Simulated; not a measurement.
# S16Pb2Mo12, a composed functional: a self-consistent calculation at fixed positions

Program: an electronic-structure code (development build), plane waves with its own PAW datasets. The cell is a slab in vacuum. It was generated, and needn't be a real material.

## Input

Lengths are in Å, energies in eV and positions fractional. Keys for the starting density, mixing and convergence are left out.

```yaml
crystal:
  lattice:
    - [6.657823, 0.0, 0.0]
    - [0.15431, 6.784733, 0.0]
    - [0.0, 0.0, 25.958225]
  atoms:
    - { symbol: S, position: [0.275956, 0.230241, 0.012688] }
    - { symbol: S, position: [0.257981, 0.24545, 0.273965] }
    - { symbol: S, position: [0.732246, 0.774206, 0.14869] }
    - { symbol: S, position: [0.748606, 0.733526, 0.403768] }
    - { symbol: S, position: [0.732791, 0.37783, 0.237593] }
    - { symbol: S, position: [0.712539, 0.367498, 0.494994] }
    - { symbol: S, position: [0.115687, 0.756672, 0.061248] }
    - { symbol: S, position: [0.121635, 0.723896, 0.309051] }
    - { symbol: S, position: [0.378644, 0.114391, 0.14456] }
    - { symbol: S, position: [0.385922, 0.100207, 0.402403] }
    - { symbol: S, position: [0.246263, 0.602186, 0.178293] }
    - { symbol: S, position: [0.237893, 0.587897, 0.431226] }
    - { symbol: S, position: [0.876757, 0.263005, 0.114055] }
    - { symbol: S, position: [0.866332, 0.262895, 0.367191] }
    - { symbol: S, position: [0.626682, 0.875923, 0.021303] }
    - { symbol: S, position: [0.604822, 0.877665, 0.277431] }
    - { symbol: Pb, position: [0.013447, 0.987956, 0.215187] }
    - { symbol: Pb, position: [0.000289, 0.98943, 0.467587] }
    - { symbol: Mo, position: [0.5277, 0.206344, 0.058041] }
    - { symbol: Mo, position: [0.557652, 0.210444, 0.314394] }
    - { symbol: Mo, position: [0.39888, 0.572851, 0.016816] }
    - { symbol: Mo, position: [0.418248, 0.527595, 0.270934] }
    - { symbol: Mo, position: [0.236938, 0.412558, 0.099964] }
    - { symbol: Mo, position: [0.218108, 0.393705, 0.359226] }
    - { symbol: Mo, position: [0.435498, 0.773495, 0.109951] }
    - { symbol: Mo, position: [0.425048, 0.773625, 0.366677] }
    - { symbol: Mo, position: [0.565313, 0.444674, 0.15296] }
    - { symbol: Mo, position: [0.586809, 0.43311, 0.416203] }
    - { symbol: Mo, position: [0.755963, 0.580327, 0.063617] }
    - { symbol: Mo, position: [0.759658, 0.557946, 0.322547] }
kpoints:
  mp_grid: { grid: [3, 3, 1], shift: [0.0, 0.5, 0.0] }
magnetization:
  spin_polarized: false
scf:
  occupations: { method: fermi_dirac }
  lower_state_search: "off"
hamiltonian:
  pseudopotentials: { kind: paw }
  xc: { exchange: r2scan, correlation: pbe }
basis:
  ecutwfc: 500
```

## Result

- Free energy: -97950.5549 eV per cell, -3265.0185 eV per atom (its zero depends on the PAW datasets)
- Energy extrapolated to zero smearing: -97950.3012 eV per cell
- Valence electrons: 292
- k-points at the start of the run: 5
- Spin: not polarised

Electrons near each atom are the smooth valence density's integral over a sphere (radii in Å: S 1.32, Pb 1.40, Mo 1.40). The spheres may overlap, only waves up to 11 Å⁻¹ are summed, and the values aren't ionic charges.

| Atom | Electrons |
|---|---|
| S 1 | 5.74 |
| S 2 | 5.80 |
| S 3 | 5.56 |
| S 4 | 5.60 |
| S 5 | 5.50 |
| S 6 | 5.31 |
| S 7 | 5.40 |
| S 8 | 5.41 |
| S 9 | 5.48 |
| S 10 | 5.47 |
| S 11 | 5.54 |
| S 12 | 5.51 |
| S 13 | 5.35 |
| S 14 | 5.55 |
| S 15 | 5.45 |
| S 16 | 5.39 |
| Pb 17 | 11.73 |
| Pb 18 | 11.68 |
| Mo 19 | 12.95 |
| Mo 20 | 12.86 |
| Mo 21 | 12.65 |
| Mo 22 | 12.91 |
| Mo 23 | 12.84 |
| Mo 24 | 12.77 |
| Mo 25 | 12.94 |
| Mo 26 | 12.69 |
| Mo 27 | 12.78 |
| Mo 28 | 12.76 |
| Mo 29 | 12.56 |
| Mo 30 | 12.75 |

Long-wave Fourier components of the smooth valence density, as its integral over the cell times exp(-iG·r), in electrons:

| h k l | d, Å | Re | Im |
|---|---|---|---|
| 0 0 1 | 25.958 | 18.3 | -183 |
| 0 0 2 | 12.979 | 8.43 | 1.81 |
| 0 0 3 | 8.653 | 36.6 | -77.1 |
| 0 1 0 | 6.785 | -55.0 | -4.12 |
| 1 0 0 | 6.656 | -62.8 | -6.27 |
| 0 1 1 | 6.564 | -13.8 | 43.3 |
| 0 1 -1 | 6.564 | -7.56 | -28.7 |
| 0 0 4 | 6.490 | -25.4 | -40.9 |
| 1 0 1 | 6.447 | -26.8 | 28.2 |
| 1 0 -1 | 6.447 | -18.5 | -50.3 |
| 0 1 2 | 6.013 | 3.39 | 0.78 |
| 0 1 -2 | 6.013 | -4.61 | 4.65 |
| 1 0 2 | 5.923 | -5.85 | 1.70 |
| 1 0 -2 | 5.923 | -1.21 | -2.33 |

This state isn't known to be the ground state.
